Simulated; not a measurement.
# B2Si5Rh6, a composed functional: a self-consistent calculation at fixed positions

Program: an electronic-structure code (development build), plane waves with its own PAW datasets. The cell is a known structure type with other elements put in, then strained and with its atoms displaced. It was generated, and needn't be a real material.

## Input

Lengths are in Å, energies in eV and positions fractional. Keys for the starting density, mixing and convergence are left out.

```yaml
crystal:
  lattice:
    - [2.953215, 5.081137, 0.020227]
    - [-3.127942, 5.182016, -0.014817]
    - [0.029827, 0.002658, 5.152615]
  atoms:
    - { symbol: B, position: [0.009972, 0.986869, 0.503668] }
    - { symbol: Si, position: [0.996109, 0.617969, 0.996247] }
    - { symbol: Si, position: [0.602578, 0.405506, 0.001958] }
    - { symbol: Si, position: [0.396324, 0.013698, 0.995522] }
    - { symbol: B, position: [0.00481, 0.990605, 0.00252] }
    - { symbol: Si, position: [0.343602, 0.331429, 0.50506] }
    - { symbol: Si, position: [0.657669, 0.66015, 0.503837] }
    - { symbol: Rh, position: [0.259848, 0.739666, 0.252893] }
    - { symbol: Rh, position: [0.750621, 0.994415, 0.731315] }
    - { symbol: Rh, position: [0.002471, 0.249953, 0.262282] }
    - { symbol: Rh, position: [0.254241, 0.735037, 0.759187] }
    - { symbol: Rh, position: [0.729284, 0.009561, 0.246453] }
    - { symbol: Rh, position: [0.997855, 0.256666, 0.745039] }
kpoints:
  mp_grid: { grid: [4, 4, 4], shift: [0.0, 0.0, 0.5] }
magnetization:
  spin_polarized: false
scf:
  occupations: { method: gaussian, width: 0.0158 }
  lower_state_search: "off"
hamiltonian:
  pseudopotentials: { kind: paw }
  xc: { exchange: r2scan, correlation: pbesol }
basis:
  ecutwfc: 500
```

## Result

- Free energy: -42062.0367 eV per cell, -3235.5413 eV per atom (its zero depends on the PAW datasets)
- Energy extrapolated to zero smearing: -42062.0365 eV per cell
- Valence electrons: 128
- k-points at the start of the run: 32
- Spin: not polarised

Electrons near each atom are the smooth valence density's integral over a sphere (radii in Å: B 1.15, Si 1.40, Rh 1.40). The spheres may overlap, only waves up to 11 Å⁻¹ are summed, and the values aren't ionic charges.

| Atom | Electrons |
|---|---|
| B 1 | 4.06 |
| Si 2 | 3.85 |
| Si 3 | 3.75 |
| Si 4 | 3.80 |
| B 5 | 3.99 |
| Si 6 | 3.40 |
| Si 7 | 3.36 |
| Rh 8 | 17.16 |
| Rh 9 | 17.21 |
| Rh 10 | 17.05 |
| Rh 11 | 17.25 |
| Rh 12 | 17.13 |
| Rh 13 | 17.07 |

Long-wave Fourier components of the smooth valence density, as its integral over the cell times exp(-iG·r), in electrons:

| h k l | d, Å | Re | Im |
|---|---|---|---|
| 0 1 0 | 5.308 | 26.5 | -0.11 |
| 1 0 0 | 5.154 | 25.9 | -0.28 |
| 0 0 1 | 5.152 | 0.13 | 0.17 |
| 1 1 0 | 5.129 | 27.4 | 1.23 |
| 0 1 -1 | 3.715 | 0.70 | 2.79 |
| 0 1 1 | 3.680 | -1.59 | 0.87 |
| 1 0 1 | 3.663 | -0.88 | 0.55 |
| 1 1 1 | 3.638 | 0.29 | 0.54 |
| 1 1 -1 | 3.633 | 1.73 | 0.23 |
| 1 0 -1 | 3.625 | -0.22 | -3.68 |
| 1 -1 0 | 3.039 | -19.9 | 43.0 |
| 1 2 0 | 3.024 | -21.8 | 42.2 |
| 2 1 0 | 2.938 | -18.1 | -42.4 |
| 0 2 0 | 2.654 | -16.4 | -2.64 |

This state isn't known to be the ground state.
